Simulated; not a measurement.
# O8H4In4, a composed functional: a self-consistent calculation at fixed positions

Program: an electronic-structure code (development build), plane waves with its own PAW datasets. The cell is a known structure type with other elements put in, at an estimated volume, with no exact symmetry. It was generated, and needn't be a real material.

## Input

Lengths are in Å, energies in eV and positions fractional. Keys for the starting density, mixing and convergence are left out.

```yaml
crystal:
  lattice:
    - [4.83479691, 0.00035013, -0.05331602]
    - [0.00075912, 10.58370602, -0.03169355]
    - [-0.03501632, -0.0096132, 3.11731338]
  atoms:
    - { symbol: O, position: [0.701972, 0.191839, 0.262799] }
    - { symbol: O, position: [0.277832, 0.802992, 0.759649] }
    - { symbol: O, position: [0.224837, 0.314969, 0.754894] }
    - { symbol: O, position: [0.799071, 0.69793, 0.255705] }
    - { symbol: H, position: [0.415168, 0.085657, 0.251912] }
    - { symbol: H, position: [0.603357, 0.913574, 0.757648] }
    - { symbol: H, position: [0.91219, 0.417563, 0.741604] }
    - { symbol: H, position: [0.107747, 0.58275, 0.259223] }
    - { symbol: In, position: [0.033283, 0.853755, 0.269157] }
    - { symbol: In, position: [0.960866, 0.150762, 0.74655] }
    - { symbol: In, position: [0.564914, 0.641109, 0.754917] }
    - { symbol: In, position: [0.439363, 0.357458, 0.25598] }
    - { symbol: O, position: [0.190502, 0.04664, 0.25289] }
    - { symbol: O, position: [0.819526, 0.945114, 0.743605] }
    - { symbol: O, position: [0.704092, 0.444991, 0.733651] }
    - { symbol: O, position: [0.284703, 0.554922, 0.208871] }
kpoints:
  mp_grid: { grid: [4, 2, 6], shift: [0.0, 0.0, 0.0] }
magnetization:
  spin_polarized: false
scf:
  occupations: { method: fermi_dirac, width: 0.1181 }
  lower_state_search: "off"
hamiltonian:
  pseudopotentials: { kind: paw }
  xc: { exchange: r2scan, correlation: pbe }
basis:
  ecutwfc: 500
```

## Result

- Free energy: -27061.6339 eV per cell, -1691.3521 eV per atom (its zero depends on the PAW datasets)
- Energy extrapolated to zero smearing: -27061.6339 eV per cell
- Valence electrons: 104
- k-points at the start of the run: 28
- Spin: not polarised

Electrons near each atom are the smooth valence density's integral over a sphere (radii in Å: O 0.95, H 0.66, In 1.40). The spheres may overlap, only waves up to 11 Å⁻¹ are summed, and the values aren't ionic charges.

| Atom | Electrons |
|---|---|
| O 1 | 5.79 |
| O 2 | 5.80 |
| O 3 | 5.90 |
| O 4 | 5.86 |
| H 5 | 0.68 |
| H 6 | 0.77 |
| H 7 | 0.86 |
| H 8 | 1.18 |
| In 9 | 12.07 |
| In 10 | 11.74 |
| In 11 | 11.76 |
| In 12 | 12.05 |
| O 13 | 5.80 |
| O 14 | 5.88 |
| O 15 | 5.89 |
| O 16 | 5.98 |

Long-wave Fourier components of the smooth valence density, as the integral over the cell of the density times exp(-iG·r), in electrons:

| h k l | d, Å | Re | Im |
|---|---|---|---|
| 0 1 0 | 10.584 | -0.90 | 0.32 |
| 0 2 0 | 5.292 | -8.39 | 1.01 |
| 1 0 0 | 4.834 | 2.51 | -0.04 |
| 1 1 0 | 4.397 | 23.5 | 2.31 |
| 1 -1 0 | 4.397 | 26.9 | -1.20 |
| 1 2 0 | 3.569 | 9.93 | -0.30 |
| 1 -2 0 | 3.569 | -10.4 | -1.14 |
| 0 3 0 | 3.528 | -0.08 | -0.18 |
| 0 0 1 | 3.117 | -0.86 | 0.18 |
| 0 1 -1 | 2.995 | -1.99 | 1.49 |
| 0 1 1 | 2.985 | -1.01 | -0.17 |
| 1 3 0 | 2.850 | -19.6 | -0.95 |
| 1 -3 0 | 2.850 | -17.3 | -1.74 |
| 0 2 -1 | 2.693 | -2.90 | -1.35 |

This state isn't known to be the ground state.
